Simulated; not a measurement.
# Pt6BiSn, a composed functional: a self-consistent calculation at fixed positions

Program: an electronic-structure code (development build), plane waves with its own PAW datasets. The cell is a known structure type with other elements put in, at an estimated volume. It was generated, and needn't be a real material.

## Input

Lengths are in Å, energies in eV and positions fractional. Keys for the starting density, mixing and convergence are left out.

```yaml
crystal:
  lattice:
    - [6.019503, 0.0, 0.0]
    - [-3.009752, 5.21305, 0.0]
    - [-3.009752, 1.737683, 5.354354]
  atoms:
    - { symbol: Pt, position: [0.421, 0.981, 0.249] }
    - { symbol: Pt, position: [0.019, 0.191, 0.249] }
    - { symbol: Pt, position: [0.809, 0.579, 0.249] }
    - { symbol: Pt, position: [0.579, 0.019, 0.751] }
    - { symbol: Pt, position: [0.981, 0.809, 0.751] }
    - { symbol: Pt, position: [0.191, 0.421, 0.751] }
    - { symbol: Bi, position: [0.5, 0.5, 0.5] }
    - { symbol: Sn, position: [0.0, 0.0, 0.0] }
kpoints:
  mp_grid: { grid: [2, 2, 2], shift: [0, 0, 0] }
magnetization:
  spin_polarized: false
scf:
  occupations: { method: fermi_dirac }
hamiltonian:
  pseudopotentials: { kind: paw }
  xc:
    exchange: pbe
    correlation: pbe
    exx: { coeff: 0.236, omega: 0.265 }
basis:
  ecutwfc: 420
```

## Result

The hybrid ran on the mesh above. Its free energy and density were then corrected to a 4×4×4 mesh, by adding the change that a PBE run showed between the two meshes.

- Free energy: -93571.9551 eV per cell, -11696.4944 eV per atom (its zero depends on the PAW datasets)
- Valence electrons: 137
- k-points at the start of the run: 4
- Spin: not polarised

Electrons near each atom are the smooth valence density's integral over a sphere (radii in Å: Pt 1.40, Bi 1.40, Sn 1.40). The spheres may overlap, only waves up to 11 Å⁻¹ are summed, and the values aren't ionic charges.

| Atom | Electrons |
|---|---|
| Pt 1 | 16.98 |
| Pt 2 | 16.98 |
| Pt 3 | 16.98 |
| Pt 4 | 16.98 |
| Pt 5 | 16.98 |
| Pt 6 | 16.98 |
| Bi 7 | 12.92 |
| Sn 8 | 13.92 |

Long-wave Fourier components of the smooth valence density, as its integral over the cell times exp(-iG·r), in electrons:

| h k l | d, Å | Re | Im |
|---|---|---|---|
| 0 0 1 | 5.354 | 0.24 | 0.00 |
| 1 0 0 | 4.958 | 13.8 | 0.00 |
| 1 -1 -1 | 4.958 | 13.8 | 0.00 |
| 0 1 0 | 4.958 | 13.8 | 0.00 |
| 1 -1 0 | 4.373 | 11.8 | 0.00 |
| 1 0 -1 | 4.373 | 11.8 | 0.00 |
| 0 1 1 | 4.373 | 11.8 | 0.00 |
| 0 1 -1 | 3.181 | 24.5 | 0.00 |
| 1 0 1 | 3.181 | 24.5 | 0.00 |
| 1 -1 -2 | 3.181 | 24.5 | 0.00 |
| 2 -1 -1 | 3.010 | -13.0 | 0.00 |
| 1 1 0 | 3.010 | -13.0 | 0.00 |
| 1 -2 -1 | 3.010 | -13.0 | 0.00 |
| 1 -1 1 | 2.735 | -9.20 | 0.00 |

This state isn't known to be the ground state.
